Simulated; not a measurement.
# Sn2Lu2Ir4, a composed functional: a self-consistent calculation at fixed positions

Program: an electronic-structure code (development build), plane waves with its own PAW datasets. The cell is a known structure type with other elements put in, then strained and with its atoms displaced. It was generated, and needn't be a real material.

## Input

Lengths are in Å, energies in eV and positions fractional. Keys for the starting density, mixing and convergence are left out.

```yaml
crystal:
  lattice:
    - [2.201638, 3.968616, 0.033906]
    - [-2.160325, 3.944763, 0.109997]
    - [-0.151219, 0.165113, 8.947447]
  atoms:
    - { symbol: Sn, position: [0.939484, 0.073224, 0.99344] }
    - { symbol: Sn, position: [0.024349, 0.002434, 0.496257] }
    - { symbol: Lu, position: [0.340083, 0.314469, 0.23695] }
    - { symbol: Lu, position: [0.676653, 0.651621, 0.751072] }
    - { symbol: Ir, position: [0.312846, 0.347726, 0.591025] }
    - { symbol: Ir, position: [0.667109, 0.663476, 0.074283] }
    - { symbol: Ir, position: [0.342008, 0.337069, 0.893532] }
    - { symbol: Ir, position: [0.690356, 0.673867, 0.422267] }
kpoints:
  mp_grid: { grid: [5, 5, 2], shift: [0.0, 0.5, 0.5] }
magnetization:
  spin_polarized: false
scf:
  occupations: { method: fermi_dirac }
  lower_state_search: "off"
hamiltonian:
  pseudopotentials: { kind: paw }
  xc: { exchange: { rpw86: 0.3, pbe: 0.7 }, correlation: pbe }
basis:
  ecutwfc: 420
```

## Result

- Free energy: -89421.2974 eV per cell, -11177.6622 eV per atom (its zero depends on the PAW datasets)
- Energy extrapolated to zero smearing: -89421.1893 eV per cell
- Valence electrons: 146
- k-points at the start of the run: 25
- Spin: not polarised

Electrons near each atom are the smooth valence density's integral over a sphere (radii in Å: Sn 1.40, Lu 1.40, Ir 1.40). The spheres may overlap, only waves up to 11 Å⁻¹ are summed, and the values aren't ionic charges.

| Atom | Electrons |
|---|---|
| Sn 1 | 12.69 |
| Sn 2 | 12.56 |
| Lu 3 | 22.91 |
| Lu 4 | 23.08 |
| Ir 5 | 16.06 |
| Ir 6 | 16.11 |
| Ir 7 | 16.11 |
| Ir 8 | 16.05 |

Long-wave Fourier components of the smooth valence density, as its integral over the cell times exp(-iG·r), in electrons:

| h k l | d, Å | Re | Im |
|---|---|---|---|
| 0 0 1 | 8.939 | 1.36 | 4.18 |
| 0 0 2 | 4.470 | 4.05 | -0.54 |
| 1 1 0 | 3.954 | -26.9 | -2.16 |
| 1 0 0 | 3.837 | -22.2 | 3.71 |
| 0 1 0 | 3.800 | -25.6 | -5.54 |
| 1 1 1 | 3.667 | 13.8 | 2.14 |
| 1 1 -1 | 3.568 | -9.41 | -0.94 |
| 0 1 1 | 3.559 | -13.3 | -10.9 |
| 1 0 -1 | 3.542 | 7.39 | 4.47 |
| 1 0 1 | 3.510 | -15.5 | 4.55 |
| 0 1 -1 | 3.438 | 10.4 | 0.19 |
| 1 1 2 | 3.017 | 24.9 | -3.08 |
| 0 0 3 | 2.980 | -6.68 | -0.94 |
| 0 1 2 | 2.966 | 20.6 | 5.04 |

This state isn't known to be the ground state.
